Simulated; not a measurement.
# Cu2Ca3Zn2P4, PBE: a self-consistent calculation at fixed positions

Program: an electronic-structure code (development build), plane waves with its own PAW datasets. The cell is strained, with displaced atoms. It was generated, and needn't be a real material.

## Input

Lengths are in Å, energies in eV and positions fractional. Keys for the starting density, mixing and convergence are left out.

```yaml
crystal:
  lattice:
    - [4.038658, -0.024029, -0.037325]
    - [-2.040139, 3.438304, 0.019331]
    - [-0.135125, 0.002796, 14.732157]
  atoms:
    - { symbol: Cu, position: [0.239697, 0.530387, 0.120686] }
    - { symbol: Cu, position: [0.67207, 0.358935, 0.869212] }
    - { symbol: Ca, position: [0.025722, 0.001592, 0.008601] }
    - { symbol: Zn, position: [0.336915, 0.610421, 0.571289] }
    - { symbol: Zn, position: [0.674248, 0.325747, 0.450007] }
    - { symbol: P, position: [0.321764, 0.661523, 0.863084] }
    - { symbol: P, position: [0.644921, 0.266537, 0.145259] }
    - { symbol: Ca, position: [0.068948, 0.024614, 0.276859] }
    - { symbol: Ca, position: [0.98747, 0.012481, 0.730983] }
    - { symbol: P, position: [0.393498, 0.663502, 0.391768] }
    - { symbol: P, position: [0.655417, 0.301433, 0.626462] }
kpoints:
  mp_grid: { grid: [5, 5, 2], shift: [0.5, 0.5, 0.5] }
magnetization:
  spin_polarized: false
scf:
  occupations: { method: fermi_dirac }
  lower_state_search: "off"
hamiltonian:
  pseudopotentials: { kind: paw }
  xc: pbe
basis:
  ecutwfc: 420
```

## Result

- Free energy: -28369.3068 eV per cell, -2579.0279 eV per atom (its zero depends on the PAW datasets)
- Energy extrapolated to zero smearing: -28369.2887 eV per cell
- Valence electrons: 112
- k-points at the start of the run: 25
- Spin: not polarised

Electrons near each atom are the smooth valence density's integral over a sphere (radii in Å: Cu 1.40, Ca 1.40, Zn 1.40, P 1.39). The spheres may overlap, only waves up to 11 Å⁻¹ are summed, and the values aren't ionic charges.

| Atom | Electrons |
|---|---|
| Cu 1 | 18.91 |
| Cu 2 | 18.81 |
| Ca 3 | 8.56 |
| Zn 4 | 11.34 |
| Zn 5 | 11.33 |
| P 6 | 4.70 |
| P 7 | 4.82 |
| Ca 8 | 8.50 |
| Ca 9 | 8.60 |
| P 10 | 4.65 |
| P 11 | 4.70 |

Long-wave Fourier components of the smooth valence density, as its integral over the cell times exp(-iG·r), in electrons:

| h k l | d, Å | Re | Im |
|---|---|---|---|
| 0 0 1 | 14.730 | 10.5 | 2.10 |
| 0 0 2 | 7.365 | 6.62 | -2.27 |
| 0 0 3 | 4.910 | -20.8 | -2.63 |
| 0 0 4 | 3.683 | -23.0 | -5.02 |
| 1 -1 0 | 3.497 | -2.79 | 1.45 |
| 1 0 0 | 3.461 | -2.65 | -4.39 |
| 0 1 0 | 3.426 | -20.7 | -13.4 |
| 1 -1 -1 | 3.415 | -8.73 | 0.31 |
| 1 -1 1 | 3.390 | 14.8 | -2.08 |
| 1 0 -1 | 3.381 | 26.1 | 2.19 |
| 1 0 1 | 3.357 | -7.85 | -9.49 |
| 0 1 1 | 3.337 | 2.21 | -2.74 |
| 0 1 -1 | 3.337 | -7.27 | -4.34 |
| 1 -1 -2 | 3.179 | -42.2 | 4.43 |

This state isn't known to be the ground state.
